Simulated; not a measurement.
# Ca2Cu4O8, PBEsol: a self-consistent calculation at fixed positions

Program: an electronic-structure code (development build), plane waves with its own PAW datasets. The cell is a known structure type with other elements put in, then strained and with its atoms displaced. It was generated, and needn't be a real material.

## Input

Lengths are in Å, energies in eV and positions fractional. Keys for the starting density, mixing and convergence are left out.

```yaml
crystal:
  lattice:
    - [0.047599, 5.815505, 0.051806]
    - [5.941512, 0.047599, -0.094947]
    - [3.074194, 2.888099, -4.866838]
  atoms:
    - { symbol: Ca, position: [0.380439, 0.129861, 0.741345] }
    - { symbol: Ca, position: [0.622859, 0.878526, 0.25111] }
    - { symbol: Cu, position: [0.505201, 0.504817, 0.996288] }
    - { symbol: Cu, position: [0.008228, 0.48692, 0.500855] }
    - { symbol: Cu, position: [0.00624, 0.502643, 0.001328] }
    - { symbol: Cu, position: [0.004566, 0.99751, 0.500969] }
    - { symbol: O, position: [0.36651, 0.483131, 0.353455] }
    - { symbol: O, position: [0.978316, 0.288767, 0.847987] }
    - { symbol: O, position: [0.78217, 0.167523, 0.354762] }
    - { symbol: O, position: [0.672385, 0.863951, 0.850691] }
    - { symbol: O, position: [0.637959, 0.51689, 0.639998] }
    - { symbol: O, position: [0.011553, 0.725273, 0.150679] }
    - { symbol: O, position: [0.225953, 0.831143, 0.65301] }
    - { symbol: O, position: [0.327632, 0.127609, 0.147275] }
kpoints:
  mp_grid: { grid: [4, 4, 4], shift: [0.0, 0.0, 0.0] }
magnetization:
  spin_polarized: false
scf:
  occupations: { method: fermi_dirac }
  lower_state_search: "off"
hamiltonian:
  pseudopotentials: { kind: paw }
  xc: pbesol
basis:
  ecutwfc: 420
```

## Result

- Free energy: -34425.9706 eV per cell, -2458.9979 eV per atom (its zero depends on the PAW datasets)
- Energy extrapolated to zero smearing: -34425.9347 eV per cell
- Valence electrons: 144
- k-points at the start of the run: 36
- Spin: not polarised

Electrons near each atom are the smooth valence density's integral over a sphere (radii in Å: Ca 1.40, Cu 1.40, O 0.95). The spheres may overlap, only waves up to 11 Å⁻¹ are summed, and the values aren't ionic charges.

| Atom | Electrons |
|---|---|
| Ca 1 | 8.56 |
| Ca 2 | 8.55 |
| Cu 3 | 18.80 |
| Cu 4 | 19.20 |
| Cu 5 | 18.93 |
| Cu 6 | 19.06 |
| O 7 | 5.56 |
| O 8 | 5.55 |
| O 9 | 5.54 |
| O 10 | 5.54 |
| O 11 | 5.52 |
| O 12 | 5.52 |
| O 13 | 5.55 |
| O 14 | 5.53 |

Long-wave Fourier components of the smooth valence density, as its integral over the cell times exp(-iG·r), in electrons:

| h k l | d, Å | Re | Im |
|---|---|---|---|
| 0 1 1 | 5.138 | -22.8 | 1.62 |
| 1 0 0 | 5.026 | 23.0 | -0.96 |
| 0 1 0 | 4.991 | -23.0 | -0.31 |
| 1 0 1 | 4.945 | -22.5 | 0.78 |
| 0 0 1 | 4.843 | -0.85 | 0.52 |
| 1 1 1 | 4.189 | -0.28 | 0.94 |
| 1 -1 0 | 4.120 | -0.14 | 1.56 |
| 1 -1 -1 | 3.195 | -7.30 | -0.98 |
| 1 1 2 | 3.184 | 7.21 | 0.44 |
| 1 1 0 | 3.153 | -7.62 | -0.81 |
| 1 -1 1 | 3.084 | 7.33 | -1.14 |
| 0 2 1 | 2.969 | -10.8 | -3.93 |
| 2 0 1 | 2.907 | 10.0 | 0.24 |
| 0 1 2 | 2.876 | -26.8 | -1.67 |

This state isn't known to be the ground state.
